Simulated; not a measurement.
# Sm3In3Os3, a composed functional: a self-consistent calculation at fixed positions

Program: an electronic-structure code (development build), plane waves with its own PAW datasets. The cell is a known structure type with other elements put in, at an estimated volume. It was generated, and needn't be a real material.

## Input

Lengths are in Å, energies in eV and positions fractional. Keys for the starting density, mixing and convergence are left out.

```yaml
crystal:
  lattice:
    - [3.822493, 6.620751, 0.0]
    - [-3.822493, 6.620751, 0.0]
    - [0.0, 0.0, 4.72276]
  atoms:
    - { symbol: Sm, position: [0.56823, 0.43177, 0.0] }
    - { symbol: Sm, position: [0.43177, 0.0, 0.0] }
    - { symbol: Sm, position: [0.0, 0.56823, 0.0] }
    - { symbol: In, position: [0.0, 0.0, 0.0] }
    - { symbol: Os, position: [0.2428, 0.7572, 0.5] }
    - { symbol: Os, position: [0.7572, 0.0, 0.5] }
    - { symbol: Os, position: [0.0, 0.2428, 0.5] }
    - { symbol: In, position: [0.3333, 0.3334, 0.5] }
    - { symbol: In, position: [0.6667, 0.6666, 0.5] }
kpoints:
  mp_grid: { grid: [3, 3, 4], shift: [0.0, 0.0, 0.5] }
magnetization:
  spin_polarized: false
scf:
  occupations: { method: fermi_dirac }
hamiltonian:
  pseudopotentials: { kind: paw }
  xc: { exchange: r2scan, correlation: pbe }
basis:
  ecutwfc: 500
```

## Result

- Free energy: -75773.6833 eV per cell, -8419.2981 eV per atom (its zero depends on the PAW datasets)
- Energy extrapolated to zero smearing: -75773.3539 eV per cell
- Valence electrons: 135
- k-points at the start of the run: 18 (the crystal's symmetry wasn't imposed)
- Spin: not polarised

Electrons near each atom are the smooth valence density's integral over a sphere (radii in Å: Sm 1.40, In 1.40, Os 1.40). The spheres may overlap, only waves up to 11 Å⁻¹ are summed, and the values aren't ionic charges.

| Atom | Electrons |
|---|---|
| Sm 1 | 13.60 |
| Sm 2 | 13.60 |
| Sm 3 | 13.60 |
| In 4 | 11.44 |
| Os 5 | 14.42 |
| Os 6 | 14.42 |
| Os 7 | 14.42 |
| In 8 | 11.55 |
| In 9 | 11.55 |

Long-wave Fourier components of the smooth valence density, as its integral over the cell times exp(-iG·r), in electrons:

| h k l | d, Å | Re | Im |
|---|---|---|---|
| 0 1 0 | 6.621 | 4.20 | 0.00 |
| 1 0 0 | 6.621 | 4.22 | 0.00 |
| 1 1 0 | 6.621 | 4.22 | 0.00 |
| 0 0 1 | 4.723 | -12.4 | 0.00 |
| 0 1 1 | 3.845 | -2.60 | 0.00 |
| 0 1 -1 | 3.845 | -2.60 | 0.00 |
| 1 0 1 | 3.845 | -2.62 | 0.00 |
| 1 0 -1 | 3.845 | -2.62 | 0.00 |
| 1 1 1 | 3.845 | -2.61 | 0.00 |
| 1 1 -1 | 3.845 | -2.61 | 0.00 |
| 1 -1 0 | 3.822 | 4.66 | 4.72 |
| 1 2 0 | 3.822 | 4.67 | 4.72 |
| 2 1 0 | 3.822 | 4.66 | -4.72 |
| 0 2 0 | 3.310 | 11.9 | 0.00 |

This state isn't known to be the ground state.
